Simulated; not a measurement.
# S8Cu4Hg2Ge2, a composed functional: a self-consistent calculation at fixed positions

Program: an electronic-structure code (development build), plane waves with its own PAW datasets. The cell is a known structure type with other elements put in, at an estimated volume. It was generated, and needn't be a real material.

## Input

Lengths are in Å, energies in eV and positions fractional. Keys for the starting density, mixing and convergence are left out.

```yaml
crystal:
  lattice:
    - [7.83459, 0.0, 0.0]
    - [0.0, 6.676513, 0.0]
    - [0.0, 0.0, 6.415768]
  atoms:
    - { symbol: S, position: [0.226, 0.344, 0.359] }
    - { symbol: S, position: [0.274, 0.656, 0.859] }
    - { symbol: S, position: [0.774, 0.344, 0.359] }
    - { symbol: S, position: [0.726, 0.656, 0.859] }
    - { symbol: S, position: [0.0, 0.199, 0.838] }
    - { symbol: S, position: [0.5, 0.801, 0.338] }
    - { symbol: Cu, position: [0.252, 0.324, 0.0] }
    - { symbol: Cu, position: [0.248, 0.676, 0.5] }
    - { symbol: Cu, position: [0.748, 0.324, 0.0] }
    - { symbol: Cu, position: [0.752, 0.676, 0.5] }
    - { symbol: S, position: [0.0, 0.851, 0.394] }
    - { symbol: S, position: [0.5, 0.149, 0.894] }
    - { symbol: Hg, position: [0.0, 0.848, 0.995] }
    - { symbol: Hg, position: [0.5, 0.152, 0.495] }
    - { symbol: Ge, position: [0.0, 0.179, 0.49] }
    - { symbol: Ge, position: [0.5, 0.821, 0.99] }
kpoints:
  mp_grid: { grid: [3, 3, 3], shift: [0.5, 0.5, 0.0] }
magnetization:
  spin_polarized: false
scf:
  occupations: { method: gaussian, width: 0.0891 }
  lower_state_search: "off"
hamiltonian:
  pseudopotentials: { kind: paw }
  xc: { exchange: b88, correlation: none }
basis:
  ecutwfc: 420
```

## Result

- Free energy: -69463.4384 eV per cell, -4341.4649 eV per atom (its zero depends on the PAW datasets)
- Energy extrapolated to zero smearing: -69463.4384 eV per cell
- Valence electrons: 192
- k-points at the start of the run: 8
- Spin: not polarised

Electrons near each atom are the smooth valence density's integral over a sphere (radii in Å: S 1.32, Cu 1.40, Hg 1.40, Ge 1.40). The spheres may overlap, only waves up to 11 Å⁻¹ are summed, and the values aren't ionic charges.

| Atom | Electrons |
|---|---|
| S 1 | 5.41 |
| S 2 | 5.41 |
| S 3 | 5.41 |
| S 4 | 5.41 |
| S 5 | 5.44 |
| S 6 | 5.44 |
| Cu 7 | 18.57 |
| Cu 8 | 18.57 |
| Cu 9 | 18.57 |
| Cu 10 | 18.57 |
| S 11 | 5.42 |
| S 12 | 5.42 |
| Hg 13 | 18.54 |
| Hg 14 | 18.54 |
| Ge 15 | 13.27 |
| Ge 16 | 13.27 |

Long-wave Fourier components of the smooth valence density, as its integral over the cell times exp(-iG·r), in electrons:

| h k l | d, Å | Re | Im |
|---|---|---|---|
| 0 1 0 | 6.676 | -2.50 | 0.00 |
| 1 1 0 | 5.082 | 0.00 | 3.00 |
| 1 -1 0 | 5.082 | 0.00 | -3.00 |
| 1 0 1 | 4.964 | 4.62 | -0.44 |
| 1 0 -1 | 4.964 | 4.62 | 0.44 |
| 0 1 1 | 4.626 | -1.95 | -13.7 |
| 0 1 -1 | 4.626 | 1.95 | -13.7 |
| 1 1 1 | 3.983 | 6.82 | 0.24 |
| 1 1 -1 | 3.983 | 6.82 | -0.24 |
| 1 -1 1 | 3.983 | 6.82 | 0.24 |
| 1 -1 -1 | 3.983 | 6.82 | -0.24 |
| 2 0 0 | 3.917 | -12.3 | 0.00 |
| 2 1 0 | 3.379 | 64.3 | 0.00 |
| 2 -1 0 | 3.379 | 64.3 | 0.00 |

This state isn't known to be the ground state.
